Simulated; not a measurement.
# Ni2Se4, a composed functional: a self-consistent calculation at fixed positions

Program: an electronic-structure code (development build), plane waves with its own PAW datasets. The cell is a known structure type with other elements put in, at an estimated volume. It was generated, and needn't be a real material.

## Input

Lengths are in Å, energies in eV and positions fractional. Keys for the starting density, mixing and convergence are left out.

```yaml
crystal:
  lattice:
    - [5.082699, 0.0, 0.0]
    - [0.0, 6.266969, 0.0]
    - [0.0, 0.0, 3.796835]
  atoms:
    - { symbol: Ni, position: [0.0, 0.0, 0.0], spin: 2.0 }
    - { symbol: Ni, position: [0.5, 0.5, 0.5], spin: -2.0 }
    - { symbol: Se, position: [0.176, 0.387, 0.0], spin: 0.0 }
    - { symbol: Se, position: [0.824, 0.613, 0.0], spin: 0.0 }
    - { symbol: Se, position: [0.676, 0.113, 0.5], spin: 0.0 }
    - { symbol: Se, position: [0.324, 0.887, 0.5], spin: 0.0 }
kpoints:
  mp_grid: { grid: [4, 3, 5], shift: [0, 0, 0] }
magnetization:
  spin_polarized: true
scf:
  occupations: { method: fermi_dirac }
hamiltonian:
  pseudopotentials: { kind: paw }
  xc:
    exchange: pbe
    correlation: pbe
    exx: { coeff: 0.196, omega: 0.2 }
basis:
  ecutwfc: 420
```

## Result

- Free energy: -33559.1248 eV per cell, -5593.1875 eV per atom (its zero depends on the PAW datasets)
- Energy extrapolated to zero smearing: -33559.1188 eV per cell
- Valence electrons: 100
- k-points at the start of the run: 21
- Spin: collinear
- Total spin moment of the cell: about 0.0 μB

Electrons near each atom are the smooth valence density's integral over a sphere (radii in Å: Ni 1.38, Se 1.40). The spheres may overlap, only waves up to 11 Å⁻¹ are summed, and the values aren't ionic charges. The spin moments are the program's own, from other spheres that don't overlap.

| Atom | Electrons | Spin moment, μB |
|---|---|---|
| Ni 1 | 17.24 | 1.43 |
| Ni 2 | 17.24 | -1.43 |
| Se 3 | 15.11 | -0.05 |
| Se 4 | 15.11 | -0.05 |
| Se 5 | 15.11 | 0.05 |
| Se 6 | 15.11 | 0.05 |

Long-wave Fourier components of the smooth valence density, as its integral over the cell times exp(-iG·r), in electrons:

| h k l | d, Å | Re | Im |
|---|---|---|---|
| 1 1 0 | 3.948 | 13.1 | 0.00 |
| 1 -1 0 | 3.948 | 13.1 | 0.00 |
| 0 1 1 | 3.247 | -6.42 | 0.00 |
| 0 1 -1 | 3.247 | -6.42 | 0.00 |
| 0 2 0 | 3.134 | 34.3 | 0.00 |
| 1 0 1 | 3.042 | 46.8 | 0.00 |
| 1 0 -1 | 3.042 | 46.8 | 0.00 |
| 1 1 1 | 2.736 | -23.6 | 0.00 |
| 1 1 -1 | 2.736 | -23.6 | 0.00 |
| 1 -1 1 | 2.736 | 23.6 | 0.00 |
| 1 -1 -1 | 2.736 | 23.6 | 0.00 |
| 1 2 0 | 2.667 | 35.5 | 0.00 |
| 1 -2 0 | 2.667 | -35.5 | 0.00 |
| 2 0 0 | 2.541 | 1.40 | 0.00 |

This state isn't known to be the ground state.
